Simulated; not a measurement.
# Fe2S4, PBE0: a self-consistent calculation at fixed positions

Program: an electronic-structure code (development build), plane waves with its own PAW datasets. The cell is a known structure type with other elements put in, then strained and with its atoms displaced. It was generated, and needn't be a real material.

## Input

Lengths are in Å, energies in eV and positions fractional. Keys for the starting density, mixing and convergence are left out.

```yaml
crystal:
  lattice:
    - [4.677456, 0.019488, 0.004096]
    - [0.023463, 5.463844, 0.009188]
    - [0.003057, 0.005697, 3.369336]
  atoms:
    - { symbol: Fe, position: [0.008766, 0.992182, 8.1e-05], spin: 4.0 }
    - { symbol: Fe, position: [0.510778, 0.521479, 0.495673], spin: 4.0 }
    - { symbol: S, position: [0.245743, 0.378967, 0.0408] }
    - { symbol: S, position: [0.80118, 0.644368, 0.021057] }
    - { symbol: S, position: [0.781166, 0.149194, 0.472858] }
    - { symbol: S, position: [0.273168, 0.848948, 0.512779] }
kpoints:
  mp_grid: { grid: [4, 4, 5], shift: [0, 0, 0] }
magnetization:
  spin_polarized: true
scf:
  occupations: { method: fermi_dirac }
hamiltonian:
  pseudopotentials: { kind: paw }
  xc: pbe0
basis:
  ecutwfc: 420
```

## Result

- Free energy: -12569.6405 eV per cell, -2094.9401 eV per atom (its zero depends on the PAW datasets)
- Energy extrapolated to zero smearing: -12569.6404 eV per cell
- Valence electrons: 56
- k-points at the start of the run: 42
- Spin: collinear, with every site's spin moment under 0.01 μB

Electrons near each atom are the smooth valence density's integral over a sphere (radii in Å: Fe 1.40, S 1.32). The spheres may overlap, only waves up to 11 Å⁻¹ are summed, and the values aren't ionic charges.

| Atom | Electrons |
|---|---|
| Fe 1 | 16.74 |
| Fe 2 | 16.60 |
| S 3 | 5.42 |
| S 4 | 5.50 |
| S 5 | 5.48 |
| S 6 | 5.56 |

Long-wave Fourier components of the smooth valence density, as its integral over the cell times exp(-iG·r), in electrons:

| h k l | d, Å | Re | Im |
|---|---|---|---|
| 0 1 0 | 5.464 | -0.60 | 3.13 |
| 1 0 0 | 4.677 | 1.62 | -0.07 |
| 1 1 0 | 3.568 | 24.7 | -2.24 |
| 1 -1 0 | 3.538 | 23.7 | 0.18 |
| 0 0 1 | 3.369 | -0.13 | -1.77 |
| 0 1 1 | 2.872 | 15.8 | 0.07 |
| 0 1 -1 | 2.864 | 17.0 | -1.51 |
| 1 0 1 | 2.736 | 22.5 | -1.20 |
| 0 2 0 | 2.732 | 19.5 | -1.78 |
| 1 0 -1 | 2.732 | 22.0 | -1.43 |
| 1 1 1 | 2.454 | -4.69 | 3.02 |
| 1 1 -1 | 2.445 | -5.39 | 2.98 |
| 1 -1 -1 | 2.441 | 4.00 | -1.71 |
| 1 -1 1 | 2.439 | 4.83 | -2.99 |

This state isn't known to be the ground state. A hybrid can settle in a wrong state on a partly filled d or f shell, so these values are doubtful.
